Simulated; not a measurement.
# Mg2Sb2Sr, r2SCAN: a self-consistent calculation at fixed positions

Program: an electronic-structure code (development build), plane waves with its own PAW datasets. The cell is strained, with displaced atoms. It was generated, and needn't be a real material.

## Input

Lengths are in Å, energies in eV and positions fractional. Keys for the starting density, mixing and convergence are left out.

```yaml
crystal:
  lattice:
    - [4.742895, 0.000833, -0.014219]
    - [-2.370726, 4.167872, 0.086586]
    - [-0.023689, 0.152888, 7.806442]
  atoms:
    - { symbol: Mg, position: [0.334641, 0.669195, 0.634052] }
    - { symbol: Mg, position: [0.688982, 0.34853, 0.375305] }
    - { symbol: Sb, position: [0.342506, 0.679661, 0.251827] }
    - { symbol: Sb, position: [0.664994, 0.329294, 0.743836] }
    - { symbol: Sr, position: [0.000212, 0.0008, 0.006936] }
kpoints:
  mp_grid: { grid: [5, 4, 3], shift: [0.5, 0.0, 0.0] }
magnetization:
  spin_polarized: false
scf:
  occupations: { method: methfessel_paxton, width: 0.1033 }
  lower_state_search: "off"
hamiltonian:
  pseudopotentials: { kind: paw }
  xc: r2scan
basis:
  ecutwfc: 500
```

## Result

- Free energy: -20410.8089 eV per cell, -4082.1618 eV per atom (its zero depends on the PAW datasets)
- Energy extrapolated to zero smearing: -20410.8089 eV per cell
- Valence electrons: 60
- k-points at the start of the run: 31
- Spin: not polarised

Electrons near each atom are the smooth valence density's integral over a sphere (radii in Å: Mg 1.40, Sb 1.40, Sr 1.40). The spheres may overlap, only waves up to 11 Å⁻¹ are summed, and the values aren't ionic charges.

| Atom | Electrons |
|---|---|
| Mg 1 | 8.82 |
| Mg 2 | 8.82 |
| Sb 3 | 13.28 |
| Sb 4 | 13.28 |
| Sr 5 | 7.99 |

Long-wave Fourier components of the smooth valence density, as the integral over the cell of the density times exp(-iG·r), in electrons:

| h k l | d, Å | Re | Im |
|---|---|---|---|
| 0 0 1 | 7.802 | -4.86 | -0.01 |
| 0 1 0 | 4.166 | -12.5 | 0.73 |
| 1 0 0 | 4.123 | -12.6 | 0.79 |
| 1 -1 0 | 4.121 | -13.7 | 0.12 |
| 0 0 2 | 3.901 | -16.5 | -1.07 |
| 0 1 1 | 3.735 | 21.0 | -0.23 |
| 1 -1 -1 | 3.681 | 3.01 | 0.60 |
| 1 0 1 | 3.666 | 2.75 | -1.59 |
| 1 0 -1 | 3.624 | 18.1 | -0.19 |
| 0 1 -1 | 3.617 | 2.33 | 0.59 |
| 1 -1 1 | 3.608 | 19.5 | 0.30 |
| 0 1 2 | 2.904 | 23.6 | -1.81 |
| 1 -1 -2 | 2.868 | 2.55 | -0.28 |
| 1 0 2 | 2.853 | 2.13 | 1.26 |

This state isn't known to be the ground state.
